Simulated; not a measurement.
# F12Cu2Pd2, a composed functional: a self-consistent calculation at fixed positions

Program: an electronic-structure code (development build), plane waves with its own PAW datasets. The cell is a known structure type with other elements put in, then strained and with its atoms displaced. It was generated, and needn't be a real material.

## Input

Lengths are in Å, energies in eV and positions fractional. Keys for the starting density, mixing and convergence are left out.

```yaml
crystal:
  lattice:
    - [2.322081, 4.19411, -0.056908]
    - [-4.878854, 0.086269, 0.008484]
    - [-2.322608, -1.432151, 9.091351]
  atoms:
    - { symbol: F, position: [0.373985, 0.255678, 0.127329] }
    - { symbol: F, position: [0.614964, 0.706565, 0.881431] }
    - { symbol: Cu, position: [0.00353, 0.01905, 0.993701] }
    - { symbol: Cu, position: [0.489443, 0.500664, 0.492474] }
    - { symbol: F, position: [0.70638, 0.992435, 0.114172] }
    - { symbol: F, position: [0.284332, 0.032668, 0.878116] }
    - { symbol: F, position: [0.459344, 0.851985, 0.355021] }
    - { symbol: F, position: [0.540728, 0.137243, 0.614943] }
    - { symbol: F, position: [0.982538, 0.566929, 0.127328] }
    - { symbol: F, position: [0.020307, 0.401952, 0.873332] }
    - { symbol: F, position: [0.101039, 0.205943, 0.376794] }
    - { symbol: F, position: [0.854971, 0.745785, 0.636391] }
    - { symbol: F, position: [0.795076, 0.515846, 0.341771] }
    - { symbol: F, position: [0.271512, 0.482273, 0.625952] }
    - { symbol: Pd, position: [0.673005, 0.211881, 0.237622] }
    - { symbol: Pd, position: [0.273931, 0.801561, 0.744698] }
kpoints:
  mp_grid: { grid: [4, 4, 2], shift: [0.0, 0.0, 0.0] }
magnetization:
  spin_polarized: false
scf:
  occupations: { method: cold, width: 0.0269 }
  lower_state_search: "off"
hamiltonian:
  pseudopotentials: { kind: paw }
  xc: { exchange: b88, correlation: pbe }
basis:
  ecutwfc: 420
```

## Result

- Free energy: -36949.9550 eV per cell, -2309.3722 eV per atom (its zero depends on the PAW datasets)
- Energy extrapolated to zero smearing: -36949.9555 eV per cell
- Valence electrons: 158
- k-points at the start of the run: 20
- Spin: not polarised

Electrons near each atom are the smooth valence density's integral over a sphere (radii in Å: F 0.96, Cu 1.40, Pd 1.40). The spheres may overlap, only waves up to 11 Å⁻¹ are summed, and the values aren't ionic charges.

| Atom | Electrons |
|---|---|
| F 1 | 7.01 |
| F 2 | 6.67 |
| Cu 3 | 18.92 |
| Cu 4 | 19.11 |
| F 5 | 6.76 |
| F 6 | 6.73 |
| F 7 | 6.78 |
| F 8 | 6.70 |
| F 9 | 6.67 |
| F 10 | 6.68 |
| F 11 | 6.67 |
| F 12 | 6.70 |
| F 13 | 6.76 |
| F 14 | 6.69 |
| Pd 15 | 19.42 |
| Pd 16 | 17.75 |

Long-wave Fourier components of the smooth valence density, as its integral over the cell times exp(-iG·r), in electrons:

| h k l | d, Å | Re | Im |
|---|---|---|---|
| 0 0 1 | 9.068 | 2.93 | -1.45 |
| 0 0 2 | 4.534 | 1.34 | -0.84 |
| 0 1 0 | 4.267 | 4.12 | -3.97 |
| 1 0 0 | 4.171 | -10.2 | -2.34 |
| 1 -1 -1 | 4.100 | -0.44 | -4.07 |
| 0 1 1 | 4.090 | 3.49 | -2.57 |
| 1 0 -1 | 4.065 | 3.72 | -1.40 |
| 1 -1 0 | 3.960 | 3.86 | -2.57 |
| 0 1 -1 | 3.666 | 60.4 | -4.96 |
| 1 0 1 | 3.564 | 59.2 | 5.87 |
| 1 -1 -2 | 3.546 | 62.1 | 4.17 |
| 1 0 -2 | 3.373 | 0.74 | -5.62 |
| 0 1 2 | 3.354 | -7.32 | -3.79 |
| 1 -1 1 | 3.290 | -3.17 | 3.58 |

This state isn't known to be the ground state.
